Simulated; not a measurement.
# Ce4Sb4Au4, PBE: a self-consistent calculation at fixed positions

Program: an electronic-structure code (development build), plane waves with its own PAW datasets. The cell matches entry 4123311 of the Crystallography Open Database, at 1.038 times its volume per atom.

## Input

Lengths are in Å, energies in eV and positions fractional. Keys for the starting density, mixing and convergence are left out.

```yaml
crystal:
  lattice:
    - [4.671662, 0.0, 0.0]
    - [-2.335826, 4.045781, 0.0]
    - [0.0, 0.0, 16.842577]
  atoms:
    - { symbol: Ce, position: [0.0, 0.0, 0.0] }
    - { symbol: Ce, position: [0.0, 0.0, 0.5] }
    - { symbol: Sb, position: [0.33333, 0.66667, 0.11244] }
    - { symbol: Sb, position: [0.66667, 0.33333, 0.61244] }
    - { symbol: Sb, position: [0.33333, 0.66667, 0.38756] }
    - { symbol: Sb, position: [0.66667, 0.33333, 0.88756] }
    - { symbol: Au, position: [0.66667, 0.33333, 0.15846] }
    - { symbol: Au, position: [0.33333, 0.66667, 0.65846] }
    - { symbol: Au, position: [0.66667, 0.33333, 0.34154] }
    - { symbol: Au, position: [0.33333, 0.66667, 0.84154] }
    - { symbol: Ce, position: [0.0, 0.0, 0.25] }
    - { symbol: Ce, position: [0.0, 0.0, 0.75] }
kpoints:
  mp_grid: { grid: [5, 5, 1], shift: [0.0, 0.0, 0.5] }
magnetization:
  spin_polarized: false
scf:
  occupations: { method: fermi_dirac }
  lower_state_search: "off"
hamiltonian:
  pseudopotentials: { kind: paw }
  xc: pbe
basis:
  ecutwfc: 420
```

## Result

- Free energy: -104847.6703 eV per cell, -8737.3059 eV per atom (its zero depends on the PAW datasets)
- Energy extrapolated to zero smearing: -104847.0883 eV per cell
- Valence electrons: 184
- k-points at the start of the run: 5
- Spin: not polarised

Electrons near each atom are the smooth valence density's integral over a sphere (radii in Å: Ce 1.40, Sb 1.40, Au 1.40). The spheres may overlap, only waves up to 11 Å⁻¹ are summed, and the values aren't ionic charges.

| Atom | Electrons |
|---|---|
| Ce 1 | 9.27 |
| Ce 2 | 9.27 |
| Sb 3 | 13.20 |
| Sb 4 | 13.20 |
| Sb 5 | 13.20 |
| Sb 6 | 13.20 |
| Au 7 | 17.92 |
| Au 8 | 17.92 |
| Au 9 | 17.92 |
| Au 10 | 17.92 |
| Ce 11 | 9.30 |
| Ce 12 | 9.30 |

Long-wave Fourier components of the smooth valence density, as its integral over the cell times exp(-iG·r), in electrons:

| h k l | d, Å | Re | Im |
|---|---|---|---|
| 0 0 2 | 8.421 | -20.4 | 0.00 |
| 0 0 4 | 4.211 | -53.2 | 0.00 |
| 0 1 0 | 4.046 | -23.7 | 0.00 |
| 1 0 0 | 4.046 | -23.7 | 0.00 |
| 1 -1 0 | 4.046 | -23.7 | 0.00 |
| 0 1 1 | 3.934 | -17.1 | 0.00 |
| 0 1 -1 | 3.934 | 17.1 | 0.00 |
| 1 0 1 | 3.934 | 17.1 | 0.00 |
| 1 0 -1 | 3.934 | -17.1 | 0.00 |
| 1 -1 1 | 3.934 | -17.1 | 0.00 |
| 1 -1 -1 | 3.934 | 17.1 | 0.00 |
| 0 1 2 | 3.647 | 7.79 | 0.00 |
| 0 1 -2 | 3.647 | 7.79 | 0.00 |
| 1 0 2 | 3.647 | 7.79 | 0.00 |

This state isn't known to be the ground state.
